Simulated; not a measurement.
# C3H6, r2SCAN: a self-consistent calculation at fixed positions

Program: an electronic-structure code (development build), plane waves with its own PAW datasets. The system is an isolated atom, molecule or cluster in a periodic box.

## Input

Lengths are in Å, energies in eV and positions fractional. Keys for the starting density, mixing and convergence are left out.

```yaml
crystal:
  lattice:
    - [14.310456, 0.0, 0.0]
    - [0.0, 13.544246, 0.0]
    - [0.0, 0.0, 13.420689]
  atoms:
    - { symbol: C, position: [0.435881227, 0.468590238, 0.463849296] }
    - { symbol: C, position: [0.515645409, 0.484378663, 0.546950982] }
    - { symbol: C, position: [0.575972933, 0.559955432, 0.52951459] }
    - { symbol: H, position: [0.427005606, 0.3940004, 0.456553777] }
    - { symbol: H, position: [0.457877733, 0.496326216, 0.397627754] }
    - { symbol: H, position: [0.372904844, 0.499032858, 0.489322991] }
    - { symbol: H, position: [0.51772704, 0.436598344, 0.602372246] }
    - { symbol: H, position: [0.627095156, 0.566785902, 0.589069887] }
    - { symbol: H, position: [0.571663509, 0.6059996, 0.47062839] }
kpoints:
  mp_grid: { grid: [1, 1, 1], shift: [0.0, 0.0, 0.0] }
magnetization:
  spin_polarized: false
scf:
  occupations: { method: fermi_dirac, width: 0.0139 }
  lower_state_search: "off"
hamiltonian:
  pseudopotentials: { kind: paw }
  xc: r2scan
basis:
  ecutwfc: 500
```

## Result

- Free energy: -850.3155 eV per cell, -94.4795 eV per atom (its zero depends on the PAW datasets)
- Energy extrapolated to zero smearing: -850.3155 eV per cell
- Valence electrons: 18
- k-points at the start of the run: 1
- Spin: not polarised

Electrons near each atom are the smooth valence density's integral over a sphere (radii in Å: C 1.06, H 0.66). The spheres may overlap, only waves up to 11 Å⁻¹ are summed, and the values aren't ionic charges.

| Atom | Electrons |
|---|---|
| C 1 | 4.75 |
| C 2 | 4.55 |
| C 3 | 4.62 |
| H 4 | 0.97 |
| H 5 | 0.98 |
| H 6 | 0.93 |
| H 7 | 1.02 |
| H 8 | 0.88 |
| H 9 | 0.98 |

Long-wave Fourier components of the smooth valence density, as its integral over the cell times exp(-iG·r), in electrons:

| h k l | d, Å | Re | Im |
|---|---|---|---|
| 1 0 0 | 14.310 | -16.0 | 0.51 |
| 0 1 0 | 13.544 | -16.6 | 0.30 |
| 0 0 1 | 13.421 | -16.6 | 0.99 |
| 1 1 0 | 9.837 | 13.1 | -0.43 |
| 1 -1 0 | 9.837 | 16.4 | -0.24 |
| 1 0 1 | 9.789 | 13.4 | -1.32 |
| 1 0 -1 | 9.789 | 16.2 | 0.46 |
| 0 1 1 | 9.533 | 14.9 | -1.24 |
| 0 1 -1 | 9.533 | 15.8 | 0.60 |
| 1 1 1 | 7.934 | -10.5 | 1.19 |
| 1 1 -1 | 7.934 | -13.7 | -0.38 |
| 1 -1 1 | 7.934 | -14.2 | 1.01 |
| 1 -1 -1 | 7.934 | -16.2 | -0.74 |
| 2 0 0 | 7.155 | 11.0 | -0.78 |

This state isn't known to be the ground state.
